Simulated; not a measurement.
# Te2Zn2, PBE: a self-consistent calculation at fixed positions

Program: an electronic-structure code (development build), plane waves with its own PAW datasets. The cell is strained, with displaced atoms. It was generated, and needn't be a real material.

## Input

Lengths are in Å, energies in eV and positions fractional. Keys for the starting density, mixing and convergence are left out.

```yaml
crystal:
  lattice:
    - [-3.150738, -0.006628, 3.116606]
    - [3.159787, 0.008702, 3.125656]
    - [0.015329, 6.213333, 0.002074]
  atoms:
    - { symbol: Te, position: [0.007707, 0.124696, 0.96356] }
    - { symbol: Te, position: [0.466109, 0.472051, 0.47835] }
    - { symbol: Zn, position: [0.116162, 0.013157, 0.526716] }
    - { symbol: Zn, position: [0.471107, 0.481809, 0.960247] }
kpoints:
  mp_grid: { grid: [4, 4, 3], shift: [0.5, 0.5, 0.0] }
magnetization:
  spin_polarized: false
scf:
  occupations: { method: gaussian, width: 0.1748 }
  lower_state_search: "off"
hamiltonian:
  pseudopotentials: { kind: paw }
  xc: pbe
basis:
  ecutwfc: 420
```

## Result

- Free energy: -20598.1226 eV per cell, -5149.5307 eV per atom (its zero depends on the PAW datasets)
- Energy extrapolated to zero smearing: -20598.1093 eV per cell
- Valence electrons: 56
- k-points at the start of the run: 24
- Spin: not polarised

Electrons near each atom are the smooth valence density's integral over a sphere (radii in Å: Te 1.40, Zn 1.40). The spheres may overlap, only waves up to 11 Å⁻¹ are summed, and the values aren't ionic charges.

| Atom | Electrons |
|---|---|
| Te 1 | 14.07 |
| Te 2 | 14.07 |
| Zn 3 | 10.98 |
| Zn 4 | 10.94 |

Long-wave Fourier components of the smooth valence density, as the integral over the cell of the density times exp(-iG·r), in electrons:

| h k l | d, Å | Re | Im |
|---|---|---|---|
| 0 0 1 | 6.213 | -0.42 | 5.74 |
| 0 1 0 | 4.444 | -3.40 | -12.8 |
| 1 0 0 | 4.431 | -2.06 | -11.6 |
| 0 1 1 | 3.621 | 2.17 | -3.41 |
| 1 0 -1 | 3.613 | 4.36 | 3.39 |
| 0 1 -1 | 3.608 | -1.65 | -8.33 |
| 1 0 1 | 3.603 | 6.83 | 9.03 |
| 1 -1 0 | 3.155 | 32.4 | 2.24 |
| 1 1 0 | 3.121 | 29.5 | -7.20 |
| 0 0 2 | 3.107 | 33.4 | 8.08 |
| 1 -1 -1 | 2.819 | -0.25 | 7.35 |
| 1 -1 1 | 2.808 | -1.51 | 14.1 |
| 1 1 1 | 2.790 | 2.06 | 1.65 |
| 1 1 -1 | 2.788 | -2.57 | -4.56 |

This state isn't known to be the ground state.
